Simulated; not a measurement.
# Li4Te2O6, r2SCAN: a self-consistent calculation at fixed positions

Program: an electronic-structure code (development build), plane waves with its own PAW datasets. The cell is a slab in vacuum. It was generated, and needn't be a real material.

## Input

Lengths are in Å, energies in eV and positions fractional. Keys for the starting density, mixing and convergence are left out.

```yaml
crystal:
  lattice:
    - [5.149135, 0.0, 0.0]
    - [1.442749, -13.651105, 0.0]
    - [0.0, 0.0, 12.76574]
  atoms:
    - { symbol: Li, position: [0.009326, 0.008718, 0.280028] }
    - { symbol: Li, position: [0.722021, 0.07351, 0.042502] }
    - { symbol: Li, position: [0.642133, 0.136418, 0.267156] }
    - { symbol: Li, position: [0.532982, 0.97712, 0.171777] }
    - { symbol: Te, position: [0.113507, 0.858709, 0.085044] }
    - { symbol: Te, position: [0.174262, 0.192609, 0.132437] }
    - { symbol: O, position: [0.791907, 0.939411, 0.079628] }
    - { symbol: O, position: [0.986327, 0.144698, 0.238119] }
    - { symbol: O, position: [0.473617, 0.119958, 0.140622] }
    - { symbol: O, position: [0.68146, 0.000667, 0.31499] }
    - { symbol: O, position: [0.254677, 0.911858, 0.203402] }
    - { symbol: O, position: [0.016778, 0.146645, 0.021148] }
kpoints:
  mp_grid: { grid: [4, 1, 2], shift: [0.5, 0.0, 0.0] }
magnetization:
  spin_polarized: false
scf:
  occupations: { method: fermi_dirac }
  lower_state_search: "off"
hamiltonian:
  pseudopotentials: { kind: paw }
  xc: r2scan
basis:
  ecutwfc: 500
```

## Result

- Free energy: -18219.9250 eV per cell, -1518.3271 eV per atom (its zero depends on the PAW datasets)
- Energy extrapolated to zero smearing: -18219.7485 eV per cell
- Valence electrons: 80
- k-points at the start of the run: 4
- Spin: not polarised

Electrons near each atom are the smooth valence density's integral over a sphere (radii in Å: Li 1.40, Te 1.40, O 0.95). The spheres may overlap, only waves up to 11 Å⁻¹ are summed, and the values aren't ionic charges.

| Atom | Electrons |
|---|---|
| Li 1 | 3.72 |
| Li 2 | 3.59 |
| Li 3 | 3.75 |
| Li 4 | 4.10 |
| Te 5 | 14.43 |
| Te 6 | 15.44 |
| O 7 | 5.71 |
| O 8 | 5.81 |
| O 9 | 5.93 |
| O 10 | 5.47 |
| O 11 | 5.70 |
| O 12 | 5.79 |

Long-wave Fourier components of the smooth valence density, as its integral over the cell times exp(-iG·r), in electrons:

| h k l | d, Å | Re | Im |
|---|---|---|---|
| 0 1 0 | 13.651 | 53.7 | -14.0 |
| 0 0 1 | 12.766 | 41.3 | -53.4 |
| 0 1 1 | 9.324 | 14.0 | -41.7 |
| 0 1 -1 | 9.324 | 35.7 | 31.4 |
| 0 2 0 | 6.826 | 3.02 | -7.57 |
| 0 0 2 | 6.383 | -5.65 | -39.2 |
| 0 2 1 | 6.019 | -12.8 | -4.72 |
| 0 2 -1 | 6.019 | -0.04 | 3.68 |
| 0 1 2 | 5.782 | -11.2 | -15.9 |
| 0 1 -2 | 5.782 | -0.29 | 28.6 |
| 1 0 0 | 5.121 | 18.3 | -11.1 |
| 1 1 0 | 4.969 | 6.79 | -2.82 |
| 1 0 1 | 4.753 | 6.91 | -20.2 |
| 1 0 -1 | 4.753 | 22.5 | -4.11 |

This state isn't known to be the ground state.
